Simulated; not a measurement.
# F4V12, PBEsol: a self-consistent calculation at fixed positions

Program: an electronic-structure code (development build), plane waves with its own PAW datasets. The cell is a known structure type with other elements put in, at an estimated volume. It was generated, and needn't be a real material.

## Input

Lengths are in Å, energies in eV and positions fractional. Keys for the starting density, mixing and convergence are left out.

```yaml
crystal:
  lattice:
    - [0.0, 9.40682515, 0.0]
    - [5.43103347, 0.0, 0.0]
    - [0.0, -3.13560466, 5.01426295]
  atoms:
    - { symbol: F, position: [0.0, 0.0, 0.0] }
    - { symbol: F, position: [0.5, 0.5, 0.0] }
    - { symbol: F, position: [0.0, 0.5, 0.5] }
    - { symbol: F, position: [0.5, 0.0, 0.5] }
    - { symbol: V, position: [0.25, 0.34, 0.75] }
    - { symbol: V, position: [0.75, 0.84, 0.75] }
    - { symbol: V, position: [0.42, 0.83, 0.75] }
    - { symbol: V, position: [0.92, 0.33, 0.75] }
    - { symbol: V, position: [0.08, 0.83, 0.75] }
    - { symbol: V, position: [0.58, 0.33, 0.75] }
    - { symbol: V, position: [0.25, 0.16, 0.25] }
    - { symbol: V, position: [0.75, 0.66, 0.25] }
    - { symbol: V, position: [0.08, 0.67, 0.25] }
    - { symbol: V, position: [0.58, 0.17, 0.25] }
    - { symbol: V, position: [0.42, 0.67, 0.25] }
    - { symbol: V, position: [0.92, 0.17, 0.25] }
kpoints:
  mp_grid: { grid: [3, 4, 4], shift: [0.0, 0.0, 0.0] }
magnetization:
  spin_polarized: false
scf:
  occupations: { method: fermi_dirac }
hamiltonian:
  pseudopotentials: { kind: paw }
  xc: pbesol
basis:
  ecutwfc: 420
```

## Result

- Free energy: -37808.8260 eV per cell, -2363.0516 eV per atom (its zero depends on the PAW datasets)
- Energy extrapolated to zero smearing: -37808.2903 eV per cell
- Valence electrons: 184
- k-points at the start of the run: 21
- Spin: not polarised

Electrons near each atom are the smooth valence density's integral over a sphere (radii in Å: F 0.96, V 1.40). The spheres may overlap, only waves up to 11 Å⁻¹ are summed, and the values aren't ionic charges.

| Atom | Electrons |
|---|---|
| F 1 | 6.73 |
| F 2 | 6.73 |
| F 3 | 6.73 |
| F 4 | 6.73 |
| V 5 | 11.84 |
| V 6 | 11.84 |
| V 7 | 11.84 |
| V 8 | 11.84 |
| V 9 | 11.84 |
| V 10 | 11.84 |
| V 11 | 11.84 |
| V 12 | 11.84 |
| V 13 | 11.84 |
| V 14 | 11.84 |
| V 15 | 11.84 |
| V 16 | 11.84 |

Long-wave Fourier components of the smooth valence density, as its integral over the cell times exp(-iG·r), in electrons:

| h k l | d, Å | Re | Im |
|---|---|---|---|
| 2 0 0 | 3.988 | 25.8 | 0.00 |
| 1 1 -1 | 3.988 | 25.8 | 0.00 |
| 1 -1 -1 | 3.988 | 25.8 | 0.00 |
| 1 1 1 | 2.937 | 18.0 | 0.00 |
| 1 -1 1 | 2.937 | 18.0 | 0.00 |
| 2 0 -2 | 2.937 | 18.0 | 0.00 |
| 0 2 0 | 2.716 | -26.1 | 0.00 |
| 3 1 -1 | 2.716 | -26.1 | 0.00 |
| 3 -1 -1 | 2.716 | -26.1 | 0.00 |
| 0 0 2 | 2.507 | -66.4 | 0.00 |
| 3 1 0 | 2.388 | 70.7 | 0.00 |
| 3 -1 0 | 2.388 | -70.7 | 0.00 |
| 0 2 1 | 2.388 | -70.6 | 0.00 |
| 0 2 -1 | 2.388 | 70.6 | 0.00 |

This state isn't known to be the ground state.
